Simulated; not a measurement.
# Ti2Li2O4H8, PBE: a self-consistent calculation at fixed positions

Program: an electronic-structure code (development build), plane waves with its own PAW datasets. The cell is a known structure type with other elements put in, then strained and with its atoms displaced. It was generated, and needn't be a real material.

## Input

Lengths are in Å, energies in eV and positions fractional. Keys for the starting density, mixing and convergence are left out.

```yaml
crystal:
  lattice:
    - [5.004763, 0.140638, -0.016245]
    - [2.653082, 5.514007, -0.154371]
    - [0.891739, 2.417547, 5.436948]
  atoms:
    - { symbol: Ti, position: [0.246497, 0.136023, 0.227321], spin: 1.0 }
    - { symbol: Ti, position: [0.748259, 0.871262, 0.778603], spin: -1.0 }
    - { symbol: Li, position: [0.297509, 0.37776, 0.488637] }
    - { symbol: Li, position: [0.683377, 0.614113, 0.522435] }
    - { symbol: O, position: [0.977559, 0.729582, 0.297716] }
    - { symbol: O, position: [0.994366, 0.29095, 0.700898] }
    - { symbol: O, position: [0.62075, 0.491876, 0.28398] }
    - { symbol: O, position: [0.388569, 0.502566, 0.720934] }
    - { symbol: H, position: [0.981639, 0.86368, 0.309626] }
    - { symbol: H, position: [0.019794, 0.142424, 0.687749] }
    - { symbol: H, position: [0.804652, 0.373772, 0.284434] }
    - { symbol: H, position: [0.195754, 0.632502, 0.692134] }
    - { symbol: H, position: [0.60639, 0.60906, 0.149686] }
    - { symbol: H, position: [0.432332, 0.367785, 0.869875] }
    - { symbol: H, position: [0.949876, 0.791009, 0.121017] }
    - { symbol: H, position: [0.041057, 0.199139, 0.88055] }
kpoints:
  mp_grid: { grid: [4, 4, 3], shift: [0.5, 0.5, 0.5] }
magnetization:
  spin_polarized: true
scf:
  occupations: { method: fermi_dirac, width: 0.0114 }
hamiltonian:
  pseudopotentials: { kind: paw }
  xc: pbe
basis:
  ecutwfc: 420
```

## Result

- Free energy: -7796.0098 eV per cell, -487.2506 eV per atom (its zero depends on the PAW datasets)
- Energy extrapolated to zero smearing: -7796.0087 eV per cell
- Valence electrons: 62
- k-points at the start of the run: 24
- Spin: collinear
- Total spin moment of the cell: about 0.1 μB

Electrons near each atom are the smooth valence density's integral over a sphere (radii in Å: Ti 1.40, Li 1.40, O 0.95, H 0.66). The spheres may overlap, only waves up to 11 Å⁻¹ are summed, and the values aren't ionic charges. The spin moments are the program's own, from other spheres that don't overlap.

| Atom | Electrons | Spin moment, μB |
|---|---|---|
| Ti 1 | 10.68 | 1.45 |
| Ti 2 | 10.67 | -1.50 |
| Li 3 | 3.52 | 0.01 |
| Li 4 | 3.82 | 0.00 |
| O 5 | 6.12 | 0.00 |
| O 6 | 6.09 | 0.00 |
| O 7 | 6.25 | 0.01 |
| O 8 | 6.13 | -0.01 |
| H 9 | 1.39 | 0.00 |
| H 10 | 1.29 | 0.00 |
| H 11 | 1.38 | 0.00 |
| H 12 | 1.23 | 0.00 |
| H 13 | 1.54 | 0.00 |
| H 14 | 1.21 | 0.00 |
| H 15 | 1.03 | 0.00 |
| H 16 | 0.98 | 0.00 |

Long-wave Fourier components of the smooth valence density, as its integral over the cell times exp(-iG·r), in electrons:

| h k l | d, Å | Re | Im |
|---|---|---|---|
| 0 0 1 | 5.502 | -6.06 | 0.02 |
| 0 1 0 | 5.036 | -3.89 | -0.51 |
| 0 1 1 | 4.704 | 4.89 | -0.18 |
| 1 0 0 | 4.446 | 3.14 | 1.24 |
| 1 1 0 | 4.431 | -8.00 | -0.29 |
| 1 1 1 | 4.098 | -10.1 | 1.03 |
| 1 0 -1 | 3.519 | 7.32 | 0.72 |
| 1 0 1 | 3.400 | -7.79 | -0.39 |
| 0 1 -1 | 3.166 | 8.27 | 0.51 |
| 1 1 -1 | 3.038 | 5.74 | 0.03 |
| 1 2 1 | 2.995 | 3.05 | -0.32 |
| 0 1 2 | 2.923 | -8.01 | 1.06 |
| 1 -1 0 | 2.783 | 19.8 | -0.21 |
| 1 2 0 | 2.772 | -26.9 | 1.07 |

This state isn't known to be the ground state.
